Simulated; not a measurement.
# Bi2Tb6Mn, PBE: a self-consistent calculation at fixed positions

Program: an electronic-structure code (development build), plane waves with its own PAW datasets. The cell is a known structure type with other elements put in, at an estimated volume. It was generated, and needn't be a real material.

## Input

Lengths are in Å, energies in eV and positions fractional. Keys for the starting density, mixing and convergence are left out.

```yaml
crystal:
  lattice:
    - [4.1480238, 7.18458671, 0.0]
    - [-4.1480238, 7.18458671, 0.0]
    - [0.0, 0.0, 4.20851702]
  atoms:
    - { symbol: Bi, position: [0.3333, 0.3334, 0.5] }
    - { symbol: Bi, position: [0.6667, 0.6666, 0.5] }
    - { symbol: Tb, position: [0.23822, 0.76178, 0.5], spin: 6.0 }
    - { symbol: Tb, position: [0.76178, 0.0, 0.5], spin: 6.0 }
    - { symbol: Tb, position: [0.0, 0.23822, 0.5], spin: 6.0 }
    - { symbol: Tb, position: [0.59838, 0.40162, 0.0], spin: 6.0 }
    - { symbol: Tb, position: [0.40162, 0.0, 0.0], spin: 6.0 }
    - { symbol: Tb, position: [0.0, 0.59838, 0.0], spin: 6.0 }
    - { symbol: Mn, position: [0.0, 0.0, 0.0], spin: 4.5 }
kpoints:
  mp_grid: { grid: [3, 3, 4], shift: [0.0, 0.0, 0.5] }
magnetization:
  spin_polarized: true
scf:
  occupations: { method: cold, width: 0.11 }
hamiltonian:
  pseudopotentials: { kind: paw }
  xc: pbe
basis:
  ecutwfc: 420
```

## Result

- Free energy: -88357.9002 eV per cell, -9817.5445 eV per atom (its zero depends on the PAW datasets)
- Energy extrapolated to zero smearing: -88357.9000 eV per cell
- Valence electrons: 159
- k-points at the start of the run: 18 (the crystal's symmetry wasn't imposed)
- Spin: collinear
- Total spin moment of the cell: about 36.1 μB

Electrons near each atom are the smooth valence density's integral over a sphere (radii in Å: Bi 1.40, Tb 1.40, Mn 1.40). The spheres may overlap, only waves up to 11 Å⁻¹ are summed, and the values aren't ionic charges. The spin moments are the program's own, from other spheres that don't overlap.

| Atom | Electrons | Spin moment, μB |
|---|---|---|
| Bi 1 | 13.07 | -0.02 |
| Bi 2 | 13.07 | -0.02 |
| Tb 3 | 16.82 | 6.08 |
| Tb 4 | 16.82 | 6.08 |
| Tb 5 | 16.82 | 6.08 |
| Tb 6 | 16.73 | 6.05 |
| Tb 7 | 16.73 | 6.06 |
| Tb 8 | 16.73 | 6.05 |
| Mn 9 | 14.35 | -2.86 |

Long-wave Fourier components of the smooth valence density, as its integral over the cell times exp(-iG·r), in electrons:

| h k l | d, Å | Re | Im |
|---|---|---|---|
| 0 1 0 | 7.185 | 9.68 | 0.00 |
| 1 0 0 | 7.185 | 9.69 | 0.00 |
| 1 1 0 | 7.185 | 9.69 | 0.00 |
| 0 0 1 | 4.208 | -8.84 | 0.00 |
| 1 -1 0 | 4.148 | 2.98 | -3.62 |
| 1 2 0 | 4.148 | 2.99 | -3.62 |
| 2 1 0 | 4.148 | 3.00 | 3.62 |
| 0 1 1 | 3.631 | -2.26 | 0.00 |
| 0 1 -1 | 3.631 | -2.27 | 0.00 |
| 1 0 1 | 3.631 | -2.28 | -0.01 |
| 1 0 -1 | 3.631 | -2.28 | -0.01 |
| 1 1 1 | 3.631 | -2.28 | 0.00 |
| 1 1 -1 | 3.631 | -2.28 | 0.00 |
| 0 2 0 | 3.592 | 10.8 | -0.01 |

This state isn't known to be the ground state. An open f shell has many self-consistent states, and a run often ends in a higher one.
